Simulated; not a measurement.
# Ag2S6Hf2, PBE: a self-consistent calculation at fixed positions

Program: an electronic-structure code (development build), plane waves with its own PAW datasets. The cell is a known structure type with other elements put in, then strained and with its atoms displaced. It was generated, and needn't be a real material.

## Input

Lengths are in Å, energies in eV and positions fractional. Keys for the starting density, mixing and convergence are left out.

```yaml
crystal:
  lattice:
    - [3.371252, -0.042225, 0.092752]
    - [1.773572, -7.021602, 0.068345]
    - [-0.212917, 0.024213, -7.729263]
  atoms:
    - { symbol: Ag, position: [0.976314, 0.980293, 0.732662] }
    - { symbol: Ag, position: [0.965788, 0.963664, 0.247373] }
    - { symbol: S, position: [0.871702, 0.24034, 0.038077] }
    - { symbol: S, position: [0.123755, 0.736628, 0.510863] }
    - { symbol: S, position: [0.727595, 0.643478, 0.850451] }
    - { symbol: S, position: [0.353225, 0.359971, 0.312094] }
    - { symbol: Hf, position: [0.357454, 0.501255, 0.018533] }
    - { symbol: Hf, position: [0.722858, 0.520952, 0.514151] }
    - { symbol: S, position: [0.677541, 0.695043, 0.187508] }
    - { symbol: S, position: [0.354207, 0.286454, 0.71953] }
kpoints:
  mp_grid: { grid: [6, 3, 3], shift: [0.0, 0.5, 0.0] }
magnetization:
  spin_polarized: false
scf:
  occupations: { method: fermi_dirac }
  lower_state_search: "off"
hamiltonian:
  pseudopotentials: { kind: paw }
  xc: pbe
basis:
  ecutwfc: 420
```

## Result

- Free energy: -52040.5638 eV per cell, -5204.0564 eV per atom (its zero depends on the PAW datasets)
- Energy extrapolated to zero smearing: -52040.5037 eV per cell
- Valence electrons: 126
- k-points at the start of the run: 28
- Spin: not polarised

Electrons near each atom are the smooth valence density's integral over a sphere (radii in Å: Ag 1.40, S 1.32, Hf 1.40). The spheres may overlap, only waves up to 11 Å⁻¹ are summed, and the values aren't ionic charges.

| Atom | Electrons |
|---|---|
| Ag 1 | 17.96 |
| Ag 2 | 18.03 |
| S 3 | 5.50 |
| S 4 | 5.82 |
| S 5 | 5.63 |
| S 6 | 5.49 |
| Hf 7 | 24.71 |
| Hf 8 | 24.39 |
| S 9 | 5.58 |
| S 10 | 5.25 |

Long-wave Fourier components of the smooth valence density, as its integral over the cell times exp(-iG·r), in electrons:

| h k l | d, Å | Re | Im |
|---|---|---|---|
| 0 0 1 | 7.720 | 0.32 | -1.97 |
| 0 1 0 | 6.999 | -22.6 | 9.28 |
| 0 1 -1 | 5.199 | -4.21 | -7.49 |
| 0 1 1 | 5.172 | 0.25 | -4.32 |
| 0 0 2 | 3.860 | 7.39 | -11.8 |
| 0 2 0 | 3.499 | 50.1 | 2.66 |
| 0 1 -2 | 3.388 | -60.0 | -1.95 |
| 0 1 2 | 3.373 | -59.3 | 1.70 |
| 1 1 0 | 3.292 | 34.9 | 6.63 |
| 1 0 0 | 3.255 | 10.3 | 9.47 |
| 0 2 -1 | 3.194 | -5.95 | 0.43 |
| 0 2 1 | 3.181 | 3.88 | 0.97 |
| 1 1 -1 | 3.090 | 3.37 | 25.6 |
| 1 0 -1 | 3.057 | -7.49 | -25.0 |

This state isn't known to be the ground state.
